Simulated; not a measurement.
# Ag3Tm3Sn3, a composed functional: a self-consistent calculation at fixed positions

Program: an electronic-structure code (development build), plane waves with its own PAW datasets. The cell is a slab in vacuum. It was generated, and needn't be a real material.

## Input

Lengths are in Å, energies in eV and positions fractional. Keys for the starting density, mixing and convergence are left out.

```yaml
crystal:
  lattice:
    - [7.566562, 0.0, 0.0]
    - [-0.078157, -3.931593, 0.0]
    - [0.0, 0.0, 19.564084]
  atoms:
    - { symbol: Ag, position: [0.215101, 0.004966, 0.053538] }
    - { symbol: Ag, position: [0.278724, 0.12049, 0.26337] }
    - { symbol: Tm, position: [0.348012, 0.571021, 0.145385] }
    - { symbol: Tm, position: [0.906657, 0.588504, 0.308151] }
    - { symbol: Tm, position: [0.949747, 0.520998, 0.061778] }
    - { symbol: Ag, position: [0.72597, 0.492613, 0.162604] }
    - { symbol: Sn, position: [0.002456, 0.975359, 0.174519] }
    - { symbol: Sn, position: [0.616103, 0.043604, 0.080085] }
    - { symbol: Sn, position: [0.578524, 0.048297, 0.266872] }
kpoints:
  mp_grid: { grid: [3, 5, 1], shift: [0.5, 0.5, 0.0] }
magnetization:
  spin_polarized: false
scf:
  occupations: { method: fermi_dirac }
  lower_state_search: "off"
hamiltonian:
  pseudopotentials: { kind: paw }
  xc:
    exchange: { pbe: { weight: 1.0, kappa: 1.05, mu: 0.2701 } }
    correlation: lda
basis:
  ecutwfc: 420
```

## Result

- Free energy: -80642.0773 eV per cell, -8960.2308 eV per atom (its zero depends on the PAW datasets)
- Energy extrapolated to zero smearing: -80641.5173 eV per cell
- Valence electrons: 168
- k-points at the start of the run: 8
- Spin: not polarised

Electrons near each atom are the smooth valence density's integral over a sphere (radii in Å: Ag 1.40, Tm 1.40, Sn 1.40). The spheres may overlap, only waves up to 11 Å⁻¹ are summed, and the values aren't ionic charges.

| Atom | Electrons |
|---|---|
| Ag 1 | 18.23 |
| Ag 2 | 18.33 |
| Tm 3 | 21.03 |
| Tm 4 | 20.86 |
| Tm 5 | 21.10 |
| Ag 6 | 18.45 |
| Sn 7 | 12.51 |
| Sn 8 | 12.45 |
| Sn 9 | 12.48 |

Long-wave Fourier components of the smooth valence density, as the integral over the cell of the density times exp(-iG·r), in electrons:

| h k l | d, Å | Re | Im |
|---|---|---|---|
| 0 0 1 | 19.564 | 69.7 | -121 |
| 0 0 2 | 9.782 | -31.8 | -65.6 |
| 1 0 0 | 7.565 | 15.5 | -2.02 |
| 1 0 1 | 7.056 | 7.50 | -13.5 |
| 1 0 -1 | 7.056 | 4.65 | -1.85 |
| 0 0 3 | 6.521 | -3.75 | -15.6 |
| 1 0 2 | 5.984 | 3.34 | -1.06 |
| 1 0 -2 | 5.984 | 16.0 | -9.03 |
| 1 0 3 | 4.939 | 20.9 | -9.56 |
| 1 0 -3 | 4.939 | 20.7 | 10.7 |
| 0 0 4 | 4.891 | -3.27 | -41.4 |
| 1 0 4 | 4.107 | 2.72 | -32.0 |
| 1 0 -4 | 4.107 | 2.35 | 11.6 |
| 0 1 0 | 3.932 | -9.38 | 4.15 |

This state isn't known to be the ground state. Spin polarisation was switched off, and a magnetic state may lie much lower.
